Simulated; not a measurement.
# MnNbF6, r2SCAN +U: a self-consistent calculation at fixed positions

Program: an electronic-structure code (development build), plane waves with its own PAW datasets. The cell is strained, with displaced atoms. It was generated, and needn't be a real material.

## Input

Lengths are in Å, energies in eV and positions fractional. Keys for the starting density, mixing and convergence are left out.

```yaml
crystal:
  lattice:
    - [5.128662, -0.011962, 0.116657]
    - [-2.57469, 4.800221, -0.170326]
    - [0.110883, -3.311424, 4.96225]
  atoms:
    - { symbol: Mn, position: [0.49536, 0.989825, 0.488671], spin: 4.5 }
    - { symbol: Nb, position: [0.006851, 0.006159, 0.998756], spin: -1.0 }
    - { symbol: F, position: [0.336365, 0.478521, 0.240051] }
    - { symbol: F, position: [0.759204, 0.104174, 0.244872] }
    - { symbol: F, position: [0.140037, 0.901191, 0.245025] }
    - { symbol: F, position: [0.656936, 0.527048, 0.762241] }
    - { symbol: F, position: [0.245194, 0.897765, 0.757859] }
    - { symbol: F, position: [0.859416, 0.095382, 0.757646] }
kpoints:
  mp_grid: { grid: [4, 5, 4], shift: [0.0, 0.0, 0.0] }
magnetization:
  spin_polarized: true
scf:
  occupations: { method: fermi_dirac }
hamiltonian:
  pseudopotentials: { kind: paw }
  xc: r2scan
  hubbard:
    projectors: all-electron-ortho-atomic
    sites: [{ species: Mn, l: d, u_eff: 2.31 }]
basis:
  ecutwfc: 500
```

## Result

- Free energy: -13333.2791 eV per cell, -1666.6599 eV per atom (its zero depends on the PAW datasets)
- Energy extrapolated to zero smearing: -13333.2676 eV per cell
- Valence electrons: 70
- k-points at the start of the run: 42
- Spin: collinear
- Total spin moment of the cell: about 4.0 μB

Electrons near each atom are the smooth valence density's integral over a sphere (radii in Å: Mn 1.40, Nb 1.40, F 0.96). The spheres may overlap, only waves up to 11 Å⁻¹ are summed, and the values aren't ionic charges. The spin moments are the program's own, from other spheres that don't overlap.

| Atom | Electrons | Spin moment, μB |
|---|---|---|
| Mn 1 | 14.02 | 4.22 |
| Nb 2 | 11.92 | -0.43 |
| F 3 | 6.81 | 0.00 |
| F 4 | 6.80 | 0.02 |
| F 5 | 6.76 | 0.01 |
| F 6 | 6.77 | -0.01 |
| F 7 | 6.80 | 0.02 |
| F 8 | 6.76 | 0.00 |

Eigenvalues of the Hubbard occupation matrices (spin up; spin down):

- Mn 1 3d: 0.99 0.99 1.00 1.00 1.00; 0.02 0.02 0.03 0.06 0.07

Long-wave Fourier components of the smooth valence density, as the integral over the cell of the density times exp(-iG·r), in electrons:

| h k l | d, Å | Re | Im |
|---|---|---|---|
| 0 0 1 | 4.880 | -1.04 | -0.82 |
| 0 1 -1 | 4.617 | -0.88 | -0.42 |
| 1 0 0 | 4.333 | -1.37 | -0.84 |
| 1 -1 0 | 4.251 | -1.05 | 0.73 |
| 1 -1 1 | 3.958 | 27.2 | 0.84 |
| 0 1 0 | 3.925 | 27.5 | 0.69 |
| 1 0 -1 | 3.814 | 27.0 | -0.44 |
| 0 1 -2 | 2.976 | 10.1 | -1.56 |
| 1 0 1 | 2.866 | 9.46 | 0.47 |
| 1 -1 -1 | 2.764 | 10.2 | -1.49 |
| 1 -2 1 | 2.714 | 2.12 | -0.13 |
| 1 1 -1 | 2.707 | 1.83 | -0.26 |
| 2 -1 0 | 2.562 | 2.16 | 0.09 |
| 1 -1 2 | 2.529 | -4.51 | -1.19 |

This state isn't known to be the ground state.
